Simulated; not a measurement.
# B2Cs2Pt, a composed functional: a self-consistent calculation at fixed positions

Program: an electronic-structure code (development build), plane waves with its own PAW datasets. The cell is a known structure type with other elements put in, at an estimated volume. It was generated, and needn't be a real material.

## Input

Lengths are in Å, energies in eV and positions fractional. Keys for the starting density, mixing and convergence are left out.

```yaml
crystal:
  lattice:
    - [5.676209, 0.0, 0.0]
    - [-2.838105, 4.915742, 0.0]
    - [0.0, 0.0, 5.272228]
  atoms:
    - { symbol: B, position: [0.0, 0.0, 0.3795] }
    - { symbol: B, position: [0.0, 0.0, 0.6205] }
    - { symbol: Cs, position: [0.3333, 0.6667, 0.2683] }
    - { symbol: Cs, position: [0.6667, 0.3333, 0.7317] }
    - { symbol: Pt, position: [0.0, 0.0, 0.0] }
kpoints:
  mp_grid: { grid: [2, 2, 2], shift: [0, 0, 0] }
magnetization:
  spin_polarized: false
scf:
  occupations: { method: fermi_dirac, width: 0.1198 }
hamiltonian:
  pseudopotentials: { kind: paw }
  xc: { preset: r2scan0, exx: 0.058 }
basis:
  ecutwfc: 500
```

## Result

The hybrid ran on the mesh above. Its free energy and density were then corrected to a 4×4×4 mesh, by adding the change that an r2SCAN run showed between the two meshes.

- Free energy: -24217.8513 eV per cell, -4843.5703 eV per atom (its zero depends on the PAW datasets)
- Valence electrons: 42
- k-points at the start of the run: 6
- Spin: not polarised

Electrons near each atom are the smooth valence density's integral over a sphere (radii in Å: B 1.15, Cs 1.40, Pt 1.40). The spheres may overlap, only waves up to 11 Å⁻¹ are summed, and the values aren't ionic charges.

| Atom | Electrons |
|---|---|
| B 1 | 3.48 |
| B 2 | 3.48 |
| Cs 3 | 6.70 |
| Cs 4 | 6.70 |
| Pt 5 | 17.22 |

Long-wave Fourier components of the smooth valence density, as its integral over the cell times exp(-iG·r), in electrons:

| h k l | d, Å | Re | Im |
|---|---|---|---|
| 0 0 1 | 5.272 | 10.4 | 0.00 |
| 1 -1 0 | 4.916 | 13.9 | 0.00 |
| 1 0 0 | 4.916 | 13.9 | 0.00 |
| 0 1 0 | 4.916 | 13.9 | 0.00 |
| 1 -1 1 | 3.595 | 17.5 | 0.00 |
| 1 -1 -1 | 3.595 | 3.38 | 0.00 |
| 0 1 1 | 3.595 | 17.5 | 0.00 |
| 0 1 -1 | 3.595 | 3.37 | 0.00 |
| 1 0 1 | 3.595 | 3.37 | 0.00 |
| 1 0 -1 | 3.595 | 17.5 | 0.00 |
| 1 -2 0 | 2.838 | 18.0 | 0.00 |
| 2 -1 0 | 2.838 | 18.0 | 0.00 |
| 1 1 0 | 2.838 | 18.0 | 0.00 |
| 0 0 2 | 2.636 | 5.43 | 0.00 |

This state isn't known to be the ground state.
